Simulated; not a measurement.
# Ca2Se2, PBE: a self-consistent calculation at fixed positions

Program: an electronic-structure code (development build), plane waves with its own PAW datasets. The cell is strained, with displaced atoms. It was generated, and needn't be a real material.

## Input

Lengths are in Å, energies in eV and positions fractional. Keys for the starting density, mixing and convergence are left out.

```yaml
crystal:
  lattice:
    - [-3.182994, 6.180403, 3.064723]
    - [3.062037, -0.031739, 3.007245]
    - [3.029577, 3.013133, 0.000721]
  atoms:
    - { symbol: Ca, position: [0.008263, 0.973964, 0.035538] }
    - { symbol: Ca, position: [0.557469, 0.573209, 0.999529] }
    - { symbol: Se, position: [0.227548, 0.899299, 0.375091] }
    - { symbol: Se, position: [0.738138, 0.235477, 0.492147] }
kpoints:
  mp_grid: { grid: [3, 5, 5], shift: [0.0, 0.0, 0.0] }
magnetization:
  spin_polarized: false
scf:
  occupations: { method: fermi_dirac }
  lower_state_search: "off"
hamiltonian:
  pseudopotentials: { kind: paw }
  xc: pbe
basis:
  ecutwfc: 420
```

## Result

- Free energy: -14578.4363 eV per cell, -3644.6091 eV per atom (its zero depends on the PAW datasets)
- Energy extrapolated to zero smearing: -14578.4363 eV per cell
- Valence electrons: 52
- k-points at the start of the run: 38
- Spin: not polarised

Electrons near each atom are the smooth valence density's integral over a sphere (radii in Å: Ca 1.40, Se 1.40). The spheres may overlap, only waves up to 11 Å⁻¹ are summed, and the values aren't ionic charges.

| Atom | Electrons |
|---|---|
| Ca 1 | 8.55 |
| Ca 2 | 8.51 |
| Se 3 | 15.12 |
| Se 4 | 15.19 |

Long-wave Fourier components of the smooth valence density, as its integral over the cell times exp(-iG·r), in electrons:

| h k l | d, Å | Re | Im |
|---|---|---|---|
| 1 0 0 | 7.163 | 1.56 | 2.62 |
| 0 1 1 | 3.665 | -2.96 | 2.52 |
| 1 0 1 | 3.650 | -8.14 | -4.34 |
| 0 1 0 | 3.645 | 11.7 | -1.06 |
| 2 0 0 | 3.582 | -12.6 | -10.2 |
| 1 -1 0 | 3.537 | -5.30 | -11.2 |
| 1 1 1 | 3.489 | -13.2 | -7.77 |
| 0 0 1 | 3.488 | -8.08 | -10.5 |
| 1 -1 -1 | 3.075 | 33.3 | 3.10 |
| 2 0 1 | 3.058 | 25.8 | 6.34 |
| 1 1 0 | 3.021 | 28.0 | -9.49 |
| 2 -1 0 | 2.844 | -9.24 | -6.97 |
| 1 0 -1 | 2.792 | 6.80 | 0.72 |
| 2 1 1 | 2.787 | 4.83 | 4.37 |

This state isn't known to be the ground state.
